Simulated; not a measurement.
# F4Ni2, r2SCAN +U: a self-consistent calculation at fixed positions

Program: an electronic-structure code (development build), plane waves with its own PAW datasets. The cell is strained, with displaced atoms. It was generated, and needn't be a real material.

## Input

Lengths are in Å, energies in eV and positions fractional. Keys for the starting density, mixing and convergence are left out.

```yaml
crystal:
  lattice:
    - [4.600197, -0.088177, 0.028692]
    - [-0.088177, 4.585923, 0.035532]
    - [0.019028, 0.023564, 2.985369]
  atoms:
    - { symbol: F, position: [0.304883, 0.300486, 0.003837] }
    - { symbol: F, position: [0.181001, 0.800769, 0.49453] }
    - { symbol: F, position: [0.702163, 0.693804, 0.990211] }
    - { symbol: F, position: [0.799998, 0.196977, 0.501028] }
    - { symbol: Ni, position: [0.00874, 0.988779, 0.002026], spin: 2.0 }
    - { symbol: Ni, position: [0.498622, 0.496706, 0.512681], spin: -2.0 }
kpoints:
  mp_grid: { grid: [4, 4, 6], shift: [0.5, 0.5, 0.5] }
magnetization:
  spin_polarized: true
scf:
  occupations: { method: gaussian, width: 0.0985 }
hamiltonian:
  pseudopotentials: { kind: paw }
  xc: r2scan
  hubbard:
    projectors: all-electron-ortho-atomic
    sites: [{ species: Ni, l: d, u: 2.68, j: 1.0 }]
basis:
  ecutwfc: 500
```

## Result

- Free energy: -14931.7169 eV per cell, -2488.6195 eV per atom (its zero depends on the PAW datasets)
- Energy extrapolated to zero smearing: -14931.7169 eV per cell
- Valence electrons: 64
- k-points at the start of the run: 48
- Spin: collinear
- Total spin moment of the cell: about 0.0 μB

Electrons near each atom are the smooth valence density's integral over a sphere (radii in Å: F 0.96, Ni 1.38). The spheres may overlap, only waves up to 11 Å⁻¹ are summed, and the values aren't ionic charges. The spin moments are the program's own, from other spheres that don't overlap.

| Atom | Electrons | Spin moment, μB |
|---|---|---|
| F 1 | 6.81 | -0.03 |
| F 2 | 6.81 | 0.04 |
| F 3 | 6.81 | -0.03 |
| F 4 | 6.78 | 0.02 |
| Ni 5 | 17.96 | 1.72 |
| Ni 6 | 17.79 | -1.72 |

Long-wave Fourier components of the smooth valence density, as its integral over the cell times exp(-iG·r), in electrons:

| h k l | d, Å | Re | Im |
|---|---|---|---|
| 1 0 0 | 4.597 | 0.60 | -0.59 |
| 0 1 0 | 4.583 | -0.13 | 0.70 |
| 1 -1 0 | 3.310 | 30.4 | -2.83 |
| 1 1 0 | 3.185 | 29.8 | 1.41 |
| 0 0 1 | 2.985 | 0.03 | 0.95 |
| 0 1 1 | 2.520 | 17.9 | -0.21 |
| 1 0 1 | 2.519 | 17.2 | -1.97 |
| 1 0 -1 | 2.489 | 18.3 | 0.52 |
| 0 1 -1 | 2.483 | 18.1 | 2.26 |
| 2 0 0 | 2.299 | 9.23 | -1.56 |
| 0 2 0 | 2.292 | 8.70 | 1.77 |
| 1 -1 -1 | 2.219 | 15.7 | -2.31 |
| 1 -1 1 | 2.214 | 15.5 | -0.26 |
| 1 1 1 | 2.200 | -15.5 | -0.21 |

This state isn't known to be the ground state.
